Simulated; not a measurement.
# NaPd3Si, PBE: a self-consistent calculation at fixed positions

Program: an electronic-structure code (development build), plane waves with its own PAW datasets. The cell is a known structure type with other elements put in, at an estimated volume. It was generated, and needn't be a real material.

## Input

Lengths are in Å, energies in eV and positions fractional. Keys for the starting density, mixing and convergence are left out.

```yaml
crystal:
  lattice:
    - [4.218338, 0.0, 0.0]
    - [0.0, 4.218338, 0.0]
    - [0.0, 0.0, 4.218338]
  atoms:
    - { symbol: Na, position: [0.0, 0.0, 0.0] }
    - { symbol: Pd, position: [0.0, 0.5, 0.5] }
    - { symbol: Pd, position: [0.5, 0.0, 0.5] }
    - { symbol: Pd, position: [0.5, 0.5, 0.0] }
    - { symbol: Si, position: [0.5, 0.5, 0.5] }
kpoints:
  mp_grid: { grid: [4, 4, 4], shift: [0.0, 0.0, 0.0] }
magnetization:
  spin_polarized: false
scf:
  occupations: { method: fermi_dirac, width: 0.0351 }
  lower_state_search: "off"
hamiltonian:
  pseudopotentials: { kind: paw }
  xc: pbe
basis:
  ecutwfc: 420
```

## Result

- Free energy: -23039.9056 eV per cell, -4607.9811 eV per atom (its zero depends on the PAW datasets)
- Energy extrapolated to zero smearing: -23039.8972 eV per cell
- Valence electrons: 67
- k-points at the start of the run: 10
- Spin: not polarised

Electrons near each atom are the smooth valence density's integral over a sphere (radii in Å: Na 1.40, Pd 1.40, Si 1.40). The spheres may overlap, only waves up to 11 Å⁻¹ are summed, and the values aren't ionic charges.

| Atom | Electrons |
|---|---|
| Na 1 | 8.49 |
| Pd 2 | 17.72 |
| Pd 3 | 17.72 |
| Pd 4 | 17.72 |
| Si 5 | 6.04 |

Long-wave Fourier components of the smooth valence density, as its integral over the cell times exp(-iG·r), in electrons:

| h k l | d, Å | Re | Im |
|---|---|---|---|
| 0 0 1 | 4.218 | -8.87 | 0.00 |
| 0 1 0 | 4.218 | -8.87 | 0.00 |
| 1 0 0 | 4.218 | -8.87 | 0.00 |
| 0 1 1 | 2.983 | -3.88 | 0.00 |
| 0 1 -1 | 2.983 | -3.88 | 0.00 |
| 1 0 1 | 2.983 | -3.88 | 0.00 |
| 1 0 -1 | 2.983 | -3.88 | 0.00 |
| 1 1 0 | 2.983 | -3.88 | 0.00 |
| 1 -1 0 | 2.983 | -3.88 | 0.00 |
| 1 1 1 | 2.436 | 34.2 | 0.00 |
| 1 1 -1 | 2.436 | 34.2 | 0.00 |
| 1 -1 1 | 2.436 | 34.2 | 0.00 |
| 1 -1 -1 | 2.436 | 34.2 | 0.00 |
| 0 0 2 | 2.109 | 29.6 | 0.00 |

This state isn't known to be the ground state.
